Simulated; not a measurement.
# NdBi2O4Br, a composed functional: a self-consistent calculation at fixed positions

Program: an electronic-structure code (development build), plane waves with its own PAW datasets. The cell is strained, with displaced atoms. It was generated, and needn't be a real material.

## Input

Lengths are in Å, energies in eV and positions fractional. Keys for the starting density, mixing and convergence are left out.

```yaml
crystal:
  lattice:
    - [4.040359, 0.025397, -0.029189]
    - [0.025397, 4.027177, -0.005844]
    - [-0.068516, -0.013717, 9.285568]
  atoms:
    - { symbol: Nd, position: [0.006371, 0.970936, 0.988033] }
    - { symbol: Bi, position: [0.499959, 0.530431, 0.720702] }
    - { symbol: Bi, position: [0.52196, 0.539146, 0.27475] }
    - { symbol: O, position: [0.497854, 0.959984, 0.859988] }
    - { symbol: O, position: [0.009614, 0.536827, 0.841719] }
    - { symbol: O, position: [0.52508, 0.975681, 0.175083] }
    - { symbol: O, position: [0.981035, 0.459303, 0.14006] }
    - { symbol: Br, position: [0.990624, 0.005897, 0.521004] }
kpoints:
  mp_grid: { grid: [5, 5, 2], shift: [0.5, 0.5, 0.0] }
magnetization:
  spin_polarized: false
scf:
  occupations: { method: fermi_dirac, width: 0.0137 }
  lower_state_search: "off"
hamiltonian:
  pseudopotentials: { kind: paw }
  xc: { exchange: { slater: 0.16, rpw86: 0.84 }, correlation: lyp }
basis:
  ecutwfc: 420
```

## Result

- Free energy: -37181.9951 eV per cell, -4647.7494 eV per atom (its zero depends on the PAW datasets)
- Energy extrapolated to zero smearing: -37181.9812 eV per cell
- Valence electrons: 75
- k-points at the start of the run: 26
- Spin: not polarised

Electrons near each atom are the smooth valence density's integral over a sphere (radii in Å: Nd 1.40, Bi 1.40, O 0.95, Br 1.40). The spheres may overlap, only waves up to 11 Å⁻¹ are summed, and the values aren't ionic charges.

| Atom | Electrons |
|---|---|
| Nd 1 | 11.53 |
| Bi 2 | 12.64 |
| Bi 3 | 12.77 |
| O 4 | 5.69 |
| O 5 | 5.68 |
| O 6 | 5.70 |
| O 7 | 5.62 |
| Br 8 | 6.05 |

Long-wave Fourier components of the smooth valence density, as its integral over the cell times exp(-iG·r), in electrons:

| h k l | d, Å | Re | Im |
|---|---|---|---|
| 0 0 1 | 9.285 | 15.0 | 1.38 |
| 0 0 2 | 4.642 | -13.7 | 0.15 |
| 1 0 0 | 4.040 | -6.75 | 2.33 |
| 0 1 0 | 4.027 | -6.42 | 7.67 |
| 1 0 -1 | 3.724 | 5.27 | -2.27 |
| 0 1 -1 | 3.698 | 8.76 | 1.94 |
| 0 1 1 | 3.691 | 5.04 | 1.94 |
| 1 0 1 | 3.685 | 10.7 | 1.81 |
| 0 0 3 | 3.095 | -5.53 | 4.53 |
| 1 0 -2 | 3.070 | 24.2 | -1.01 |
| 0 1 -2 | 3.046 | 25.9 | -4.49 |
| 0 1 2 | 3.038 | 20.1 | -1.28 |
| 1 0 2 | 3.026 | 26.1 | -2.00 |
| 1 1 0 | 2.870 | 6.02 | -4.71 |

This state isn't known to be the ground state.
